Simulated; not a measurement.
# KZnS3, PBE: a self-consistent calculation at fixed positions

Program: an electronic-structure code (development build), plane waves with its own PAW datasets. The cell is a known structure type with other elements put in, then strained and with its atoms displaced. It was generated, and needn't be a real material.

## Input

Lengths are in Å, energies in eV and positions fractional. Keys for the starting density, mixing and convergence are left out.

```yaml
crystal:
  lattice:
    - [4.655835, 0.024183, -0.022139]
    - [0.024183, 4.565459, -0.021205]
    - [-0.022139, -0.021205, 4.590097]
  atoms:
    - { symbol: K, position: [0.020717, 0.002156, 0.011918] }
    - { symbol: Zn, position: [0.532449, 0.590189, 0.4429] }
    - { symbol: S, position: [0.490721, 0.507271, 0.981678] }
    - { symbol: S, position: [0.000561, 0.492544, 0.454538] }
    - { symbol: S, position: [0.441225, 0.025215, 0.484179] }
kpoints:
  mp_grid: { grid: [4, 4, 4], shift: [0.0, 0.0, 0.5] }
magnetization:
  spin_polarized: false
scf:
  occupations: { method: fermi_dirac }
  lower_state_search: "off"
hamiltonian:
  pseudopotentials: { kind: paw }
  xc: pbe
basis:
  ecutwfc: 420
```

## Result

- Free energy: -7562.5690 eV per cell, -1512.5138 eV per atom (its zero depends on the PAW datasets)
- Energy extrapolated to zero smearing: -7562.4830 eV per cell
- Valence electrons: 39
- k-points at the start of the run: 32
- Spin: not polarised

Electrons near each atom are the smooth valence density's integral over a sphere (radii in Å: K 1.40, Zn 1.40, S 1.32). The spheres may overlap, only waves up to 11 Å⁻¹ are summed, and the values aren't ionic charges.

| Atom | Electrons |
|---|---|
| K 1 | 7.90 |
| Zn 2 | 12.03 |
| S 3 | 5.25 |
| S 4 | 5.22 |
| S 5 | 5.35 |

Long-wave Fourier components of the smooth valence density, as its integral over the cell times exp(-iG·r), in electrons:

| h k l | d, Å | Re | Im |
|---|---|---|---|
| 1 0 0 | 4.655 | -7.05 | -0.65 |
| 0 0 1 | 4.590 | -6.65 | -5.15 |
| 0 1 0 | 4.565 | -5.92 | 4.61 |
| 1 0 -1 | 3.284 | 9.85 | -3.20 |
| 1 1 0 | 3.277 | 8.69 | -7.66 |
| 1 0 1 | 3.253 | 10.8 | 0.22 |
| 0 1 -1 | 3.252 | 7.66 | -6.15 |
| 1 -1 0 | 3.243 | 10.8 | 1.43 |
| 0 1 1 | 3.222 | 10.7 | -1.38 |
| 1 1 -1 | 2.684 | 7.34 | 6.38 |
| 1 1 1 | 2.650 | 3.05 | 3.73 |
| 1 -1 -1 | 2.648 | 2.44 | -0.06 |
| 1 -1 1 | 2.648 | 4.13 | -3.91 |
| 2 0 0 | 2.328 | 14.1 | -2.71 |

This state isn't known to be the ground state.
